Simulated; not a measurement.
# F6PtMn, PBE: a self-consistent calculation at fixed positions

Program: an electronic-structure code (development build), plane waves with its own PAW datasets. The cell is strained, with displaced atoms. It was generated, and needn't be a real material.

## Input

Lengths are in Å, energies in eV and positions fractional. Keys for the starting density, mixing and convergence are left out.

```yaml
crystal:
  lattice:
    - [5.096777, -0.043424, 0.023673]
    - [-2.585995, 4.426723, -0.011248]
    - [0.047131, -2.936037, 4.809785]
  atoms:
    - { symbol: F, position: [0.259935, 0.892887, 0.728325] }
    - { symbol: F, position: [0.873867, 0.101855, 0.767794] }
    - { symbol: F, position: [0.608493, 0.438463, 0.754082] }
    - { symbol: F, position: [0.761794, 0.089842, 0.23169] }
    - { symbol: F, position: [0.158641, 0.904485, 0.245897] }
    - { symbol: F, position: [0.305982, 0.4987, 0.268561] }
    - { symbol: Pt, position: [0.96965, 0.964929, 0.956237] }
    - { symbol: Mn, position: [0.489177, 0.988017, 0.50957] }
kpoints:
  mp_grid: { grid: [4, 5, 4], shift: [0.0, 0.0, 0.5] }
magnetization:
  spin_polarized: false
scf:
  occupations: { method: fermi_dirac }
  lower_state_search: "off"
hamiltonian:
  pseudopotentials: { kind: paw }
  xc: pbe
basis:
  ecutwfc: 420
```

## Result

- Free energy: -21265.3903 eV per cell, -2658.1738 eV per atom (its zero depends on the PAW datasets)
- Energy extrapolated to zero smearing: -21265.2488 eV per cell
- Valence electrons: 75
- k-points at the start of the run: 40
- Spin: not polarised

Electrons near each atom are the smooth valence density's integral over a sphere (radii in Å: F 0.96, Pt 1.40, Mn 1.40). The spheres may overlap, only waves up to 11 Å⁻¹ are summed, and the values aren't ionic charges.

| Atom | Electrons |
|---|---|
| F 1 | 6.79 |
| F 2 | 6.91 |
| F 3 | 6.74 |
| F 4 | 6.73 |
| F 5 | 6.68 |
| F 6 | 6.71 |
| Pt 7 | 17.74 |
| Mn 8 | 15.47 |

Long-wave Fourier components of the smooth valence density, as its integral over the cell times exp(-iG·r), in electrons:

| h k l | d, Å | Re | Im |
|---|---|---|---|
| 0 0 1 | 4.810 | 1.39 | 4.43 |
| 1 -1 0 | 4.238 | 0.23 | 0.84 |
| 0 1 -1 | 4.212 | 0.39 | -3.41 |
| 1 0 0 | 4.200 | 2.02 | -1.07 |
| 1 -1 1 | 3.797 | 32.4 | 3.81 |
| 0 1 0 | 3.760 | 31.5 | 1.65 |
| 1 0 -1 | 3.730 | 31.2 | 5.51 |
| 1 0 1 | 2.796 | 13.4 | 4.68 |
| 0 1 -2 | 2.790 | 11.2 | 3.20 |
| 1 -1 -1 | 2.790 | 11.9 | -2.19 |
| 1 -2 1 | 2.563 | 3.78 | 1.51 |
| 2 -1 0 | 2.548 | 7.65 | 6.54 |
| 1 1 -1 | 2.526 | 7.16 | 0.34 |
| 1 -1 2 | 2.429 | -2.69 | 6.82 |

This state isn't known to be the ground state.
